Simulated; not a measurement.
# Sb2Mn4Na6O12, r2SCAN: a self-consistent calculation at fixed positions

Program: an electronic-structure code (development build), plane waves with its own PAW datasets. The cell is strained, with displaced atoms. It was generated, and needn't be a real material.

## Input

Lengths are in Å, energies in eV and positions fractional. Keys for the starting density, mixing and convergence are left out.

```yaml
crystal:
  lattice:
    - [3.608791, 0.004596, 5.30315]
    - [2.573834, -4.529775, 0.099261]
    - [4.614168, 4.815448, -5.326483]
  atoms:
    - { symbol: Sb, position: [0.019805, 0.979344, 0.008646] }
    - { symbol: Sb, position: [0.511602, 0.46145, 0.490009] }
    - { symbol: Mn, position: [0.308667, 0.980003, 0.322557] }
    - { symbol: Mn, position: [0.867333, 0.494351, 0.847622] }
    - { symbol: Mn, position: [0.161723, 0.464399, 0.173332] }
    - { symbol: Mn, position: [0.641501, 0.007489, 0.677107] }
    - { symbol: Na, position: [0.021714, 0.473081, 0.528186] }
    - { symbol: Na, position: [0.490873, 0.035849, 0.016197] }
    - { symbol: Na, position: [0.17666, 0.967806, 0.683781] }
    - { symbol: Na, position: [0.682049, 0.493812, 0.162116] }
    - { symbol: Na, position: [0.337421, 0.466822, 0.813768] }
    - { symbol: Na, position: [0.806658, 0.04203, 0.342595] }
    - { symbol: O, position: [0.1568, 0.808898, 0.434412] }
    - { symbol: O, position: [0.787147, 0.18168, 0.921999] }
    - { symbol: O, position: [0.119592, 0.239639, 0.926545] }
    - { symbol: O, position: [0.609812, 0.767629, 0.408406] }
    - { symbol: O, position: [0.299333, 0.780171, 0.082086] }
    - { symbol: O, position: [0.762536, 0.312088, 0.569429] }
    - { symbol: O, position: [0.380568, 0.246881, 0.579729] }
    - { symbol: O, position: [0.900716, 0.741696, 0.05933] }
    - { symbol: O, position: [0.469451, 0.298516, 0.280413] }
    - { symbol: O, position: [0.925914, 0.728308, 0.734718] }
    - { symbol: O, position: [0.998768, 0.202998, 0.226078] }
    - { symbol: O, position: [0.55174, 0.708156, 0.692703] }
kpoints:
  mp_grid: { grid: [3, 4, 3], shift: [0.0, 0.5, 0.5] }
magnetization:
  spin_polarized: false
scf:
  occupations: { method: methfessel_paxton, width: 0.1148 }
  lower_state_search: "off"
hamiltonian:
  pseudopotentials: { kind: paw }
  xc: r2scan
basis:
  ecutwfc: 500
```

## Result

- Free energy: -44361.1206 eV per cell, -1848.3800 eV per atom (its zero depends on the PAW datasets)
- Energy extrapolated to zero smearing: -44361.1143 eV per cell
- Valence electrons: 216
- k-points at the start of the run: 18
- Spin: not polarised

Electrons near each atom are the smooth valence density's integral over a sphere (radii in Å: Sb 1.40, Mn 1.40, Na 1.40, O 0.95). The spheres may overlap, only waves up to 11 Å⁻¹ are summed, and the values aren't ionic charges.

| Atom | Electrons |
|---|---|
| Sb 1 | 15.15 |
| Sb 2 | 15.06 |
| Mn 3 | 14.76 |
| Mn 4 | 15.20 |
| Mn 5 | 14.56 |
| Mn 6 | 15.00 |
| Na 7 | 8.70 |
| Na 8 | 8.44 |
| Na 9 | 8.61 |
| Na 10 | 8.53 |
| Na 11 | 8.53 |
| Na 12 | 8.77 |
| O 13 | 5.63 |
| O 14 | 5.99 |
| O 15 | 5.84 |
| O 16 | 5.69 |
| O 17 | 5.82 |
| O 18 | 6.05 |
| O 19 | 5.84 |
| O 20 | 5.91 |
| O 21 | 5.90 |
| O 22 | 5.74 |
| O 23 | 5.82 |
| O 24 | 5.84 |

Long-wave Fourier components of the smooth valence density, as its integral over the cell times exp(-iG·r), in electrons:

| h k l | d, Å | Re | Im |
|---|---|---|---|
| 0 0 1 | 8.198 | -0.82 | -0.81 |
| 1 0 0 | 6.061 | 4.83 | -1.41 |
| 1 0 -1 | 5.275 | 51.1 | -2.70 |
| 0 1 0 | 4.896 | 1.88 | -8.24 |
| 0 1 -1 | 4.595 | 6.11 | 3.99 |
| 1 0 1 | 4.551 | 9.35 | -0.86 |
| 1 1 -1 | 4.421 | 0.66 | 6.95 |
| 1 1 0 | 4.399 | -0.48 | -2.56 |
| 0 0 2 | 4.099 | -1.03 | -5.76 |
| 0 1 1 | 3.897 | -1.34 | -4.25 |
| 1 0 -2 | 3.666 | 6.42 | -1.35 |
| 1 1 -2 | 3.527 | 4.18 | -5.39 |
| 1 1 1 | 3.493 | -9.82 | -11.9 |
| 0 1 -2 | 3.476 | -3.06 | -5.32 |

This state isn't known to be the ground state.
